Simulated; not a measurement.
# Ca6As6, revPBE: a self-consistent calculation at fixed positions

Program: an electronic-structure code (development build), plane waves with its own PAW datasets. The cell is a slab in vacuum. It was generated, and needn't be a real material.

## Input

Lengths are in Å, energies in eV and positions fractional. Keys for the starting density, mixing and convergence are left out.

```yaml
crystal:
  lattice:
    - [7.735046, 0.0, 0.0]
    - [-3.858318, 6.689648, 0.0]
    - [0.0, 0.0, 21.77298639]
  atoms:
    - { symbol: Ca, position: [0.645063, 0.987235, 0.53469118] }
    - { symbol: Ca, position: [0.355899, 0.361923, 0.53566587] }
    - { symbol: Ca, position: [0.009451, 0.637011, 0.52936162] }
    - { symbol: As, position: [0.002299, 0.006933, 0.48090588] }
    - { symbol: As, position: [0.988015, 0.984501, 0.58783834] }
    - { symbol: As, position: [0.324091, 0.672017, 0.4492758] }
    - { symbol: As, position: [0.332553, 0.662536, 0.60960799] }
    - { symbol: As, position: [0.664998, 0.321551, 0.4538107] }
    - { symbol: As, position: [0.666946, 0.332163, 0.60851171] }
    - { symbol: Ca, position: [0.31725, 0.011746, 0.39039201] }
    - { symbol: Ca, position: [0.696549, 0.701454, 0.39640137] }
    - { symbol: Ca, position: [0.0001, 0.315586, 0.3942189] }
kpoints:
  mp_grid: { grid: [3, 3, 1], shift: [0.0, 0.0, 0.0] }
magnetization:
  spin_polarized: false
scf:
  occupations: { method: fermi_dirac, width: 0.1132 }
  lower_state_search: "off"
hamiltonian:
  pseudopotentials: { kind: paw }
  xc: revpbe
efield:
  axis: 3
  dipole_correction: true
basis:
  ecutwfc: 420
```

## Result

- Free energy: -40086.2755 eV per cell, -3340.5230 eV per atom (its zero depends on the PAW datasets)
- Energy extrapolated to zero smearing: -40085.9512 eV per cell
- Valence electrons: 150
- k-points at the start of the run: 5
- Spin: not polarised

Electrons near each atom are the smooth valence density's integral over a sphere (radii in Å: Ca 1.40, As 1.40). The spheres may overlap, only waves up to 11 Å⁻¹ are summed, and the values aren't ionic charges.

| Atom | Electrons |
|---|---|
| Ca 1 | 8.46 |
| Ca 2 | 8.43 |
| Ca 3 | 8.45 |
| As 4 | 14.23 |
| As 5 | 13.97 |
| As 6 | 14.06 |
| As 7 | 13.76 |
| As 8 | 14.03 |
| As 9 | 13.70 |
| Ca 10 | 8.36 |
| Ca 11 | 8.35 |
| Ca 12 | 8.38 |

Long-wave Fourier components of the smooth valence density, as the integral over the cell of the density times exp(-iG·r), in electrons:

| h k l | d, Å | Re | Im |
|---|---|---|---|
| 0 0 1 | 21.773 | -131 | 3.93 |
| 0 0 2 | 10.886 | 82.5 | -5.52 |
| 0 0 3 | 7.258 | -26.4 | 2.97 |
| 1 0 0 | 6.700 | 0.80 | 0.11 |
| 1 -1 0 | 6.692 | -1.67 | 1.53 |
| 0 1 0 | 6.690 | 0.90 | 0.62 |
| 1 0 1 | 6.404 | -2.85 | -1.52 |
| 1 0 -1 | 6.404 | -1.10 | 0.94 |
| 1 -1 1 | 6.397 | 0.06 | -1.17 |
| 1 -1 -1 | 6.397 | 0.73 | -1.61 |
| 0 1 1 | 6.395 | -2.42 | -2.19 |
| 0 1 -1 | 6.395 | -1.19 | 1.19 |
| 1 0 2 | 5.706 | 6.16 | 1.01 |
| 1 0 -2 | 5.706 | 3.49 | 0.30 |

This state isn't known to be the ground state.
